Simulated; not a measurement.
# Si2Pt2Th, r2SCAN with spin-orbit coupling: a self-consistent calculation at fixed positions

Program: an electronic-structure code (development build), plane waves with its own PAW datasets. The cell is strained, with displaced atoms. It was generated, and needn't be a real material.

## Input

Lengths are in Å, energies in eV and positions fractional. Keys for the starting density, mixing and convergence are left out.

```yaml
crystal:
  lattice:
    - [0.00864, 4.284963, 0.048155]
    - [4.288616, 0.00864, 0.035636]
    - [2.107656, 2.091437, -4.757777]
  atoms:
    - { symbol: Si, position: [0.361896, 0.367826, 0.257884] }
    - { symbol: Si, position: [0.623909, 0.634445, 0.746157] }
    - { symbol: Pt, position: [0.754751, 0.240935, 0.501783] }
    - { symbol: Pt, position: [0.254299, 0.73605, 0.50649] }
    - { symbol: Th, position: [0.003244, 0.009166, 0.990511] }
kpoints:
  mp_grid: { grid: [5, 5, 4], shift: [0.5, 0.5, 0.5] }
magnetization:
  noncollinear: true
  spin_orbit: true
scf:
  occupations: { method: cold, width: 0.1029 }
hamiltonian:
  pseudopotentials: { kind: paw_fr }
  xc: r2scan
basis:
  ecutwfc: 500
```

## Result

- Free energy: -39520.0959 eV per cell, -7904.0192 eV per atom (its zero depends on the PAW datasets)
- Energy extrapolated to zero smearing: -39520.0967 eV per cell
- Valence electrons: 56
- k-points at the start of the run: 50
- Spin: spinor wavefunctions, with every site's spin moment under 0.01 μB

Electrons near each atom are the smooth valence density's integral over a sphere (radii in Å: Si 1.40, Pt 1.40, Th 1.40). The spheres may overlap, only waves up to 11 Å⁻¹ are summed, and the values aren't ionic charges.

| Atom | Electrons |
|---|---|
| Si 1 | 3.85 |
| Si 2 | 3.90 |
| Pt 3 | 17.35 |
| Pt 4 | 17.36 |
| Th 5 | 8.48 |

Long-wave Fourier components of the smooth valence density, as its integral over the cell times exp(-iG·r), in electrons:

| h k l | d, Å | Re | Im |
|---|---|---|---|
| 0 0 1 | 4.798 | -22.0 | 1.21 |
| 1 0 0 | 3.946 | 3.35 | -0.25 |
| 0 1 0 | 3.940 | 2.92 | -0.36 |
| 0 1 1 | 3.891 | 3.12 | 0.06 |
| 1 0 1 | 3.879 | 3.48 | 0.13 |
| 1 1 1 | 3.036 | -16.0 | -0.41 |
| 1 -1 0 | 3.025 | -15.9 | 2.52 |
| 1 1 0 | 2.599 | 21.2 | 0.61 |
| 1 0 -1 | 2.591 | 3.26 | -0.17 |
| 0 1 -1 | 2.585 | 4.10 | -0.25 |
| 1 -1 -1 | 2.564 | 20.9 | -1.46 |
| 1 -1 1 | 2.554 | 20.6 | -2.11 |
| 0 1 2 | 2.544 | 3.56 | 0.14 |
| 1 0 2 | 2.536 | 2.75 | 0.31 |

This state isn't known to be the ground state.
